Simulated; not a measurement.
# Pd6Bi2, PBE: a self-consistent calculation at fixed positions

Program: an electronic-structure code (development build), plane waves with its own PAW datasets. The cell is a known structure type with other elements put in, at an estimated volume. It was generated, and needn't be a real material.

## Input

Lengths are in Å, energies in eV and positions fractional. Keys for the starting density, mixing and convergence are left out.

```yaml
crystal:
  lattice:
    - [4.975105, 0.0, 0.0]
    - [0.0, 3.46694, 0.0]
    - [-1.134315, 0.0, 8.61599]
  atoms:
    - { symbol: Pd, position: [0.888, 0.75, 0.169] }
    - { symbol: Pd, position: [0.112, 0.25, 0.831] }
    - { symbol: Pd, position: [0.455, 0.75, 0.175] }
    - { symbol: Pd, position: [0.545, 0.25, 0.825] }
    - { symbol: Bi, position: [0.715, 0.25, 0.343] }
    - { symbol: Bi, position: [0.285, 0.75, 0.657] }
    - { symbol: Pd, position: [0.764, 0.75, 0.553] }
    - { symbol: Pd, position: [0.236, 0.25, 0.447] }
kpoints:
  mp_grid: { grid: [4, 5, 2], shift: [0.5, 0.5, 0.5] }
magnetization:
  spin_polarized: false
scf:
  occupations: { method: gaussian, width: 0.1688 }
  lower_state_search: "off"
hamiltonian:
  pseudopotentials: { kind: paw }
  xc: pbe
basis:
  ecutwfc: 420
```

## Result

- Free energy: -66622.2019 eV per cell, -8327.7752 eV per atom (its zero depends on the PAW datasets)
- Energy extrapolated to zero smearing: -66622.1634 eV per cell
- Valence electrons: 138
- k-points at the start of the run: 12
- Spin: not polarised

Electrons near each atom are the smooth valence density's integral over a sphere (radii in Å: Pd 1.40, Bi 1.40). The spheres may overlap, only waves up to 11 Å⁻¹ are summed, and the values aren't ionic charges.

| Atom | Electrons |
|---|---|
| Pd 1 | 17.71 |
| Pd 2 | 17.71 |
| Pd 3 | 17.73 |
| Pd 4 | 17.73 |
| Bi 5 | 13.47 |
| Bi 6 | 13.47 |
| Pd 7 | 17.58 |
| Pd 8 | 17.58 |

Long-wave Fourier components of the smooth valence density, as its integral over the cell times exp(-iG·r), in electrons:

| h k l | d, Å | Re | Im |
|---|---|---|---|
| 0 0 1 | 8.616 | -15.1 | 0.00 |
| 1 0 0 | 4.933 | -8.34 | 0.00 |
| 1 0 -1 | 4.544 | -19.3 | 0.00 |
| 0 0 2 | 4.308 | -17.9 | 0.00 |
| 1 0 1 | 4.058 | 14.7 | 0.00 |
| 1 0 -2 | 3.477 | -0.43 | 0.00 |
| 0 1 1 | 3.216 | 21.3 | 0.00 |
| 0 1 -1 | 3.216 | -21.3 | 0.00 |
| 1 0 2 | 3.053 | 14.8 | 0.00 |
| 0 0 3 | 2.872 | -42.3 | 0.00 |
| 1 1 0 | 2.836 | -16.1 | 0.00 |
| 1 -1 0 | 2.836 | 16.1 | 0.00 |
| 1 1 -1 | 2.756 | 10.8 | 0.00 |
| 1 -1 -1 | 2.756 | -10.8 | 0.00 |

This state isn't known to be the ground state.
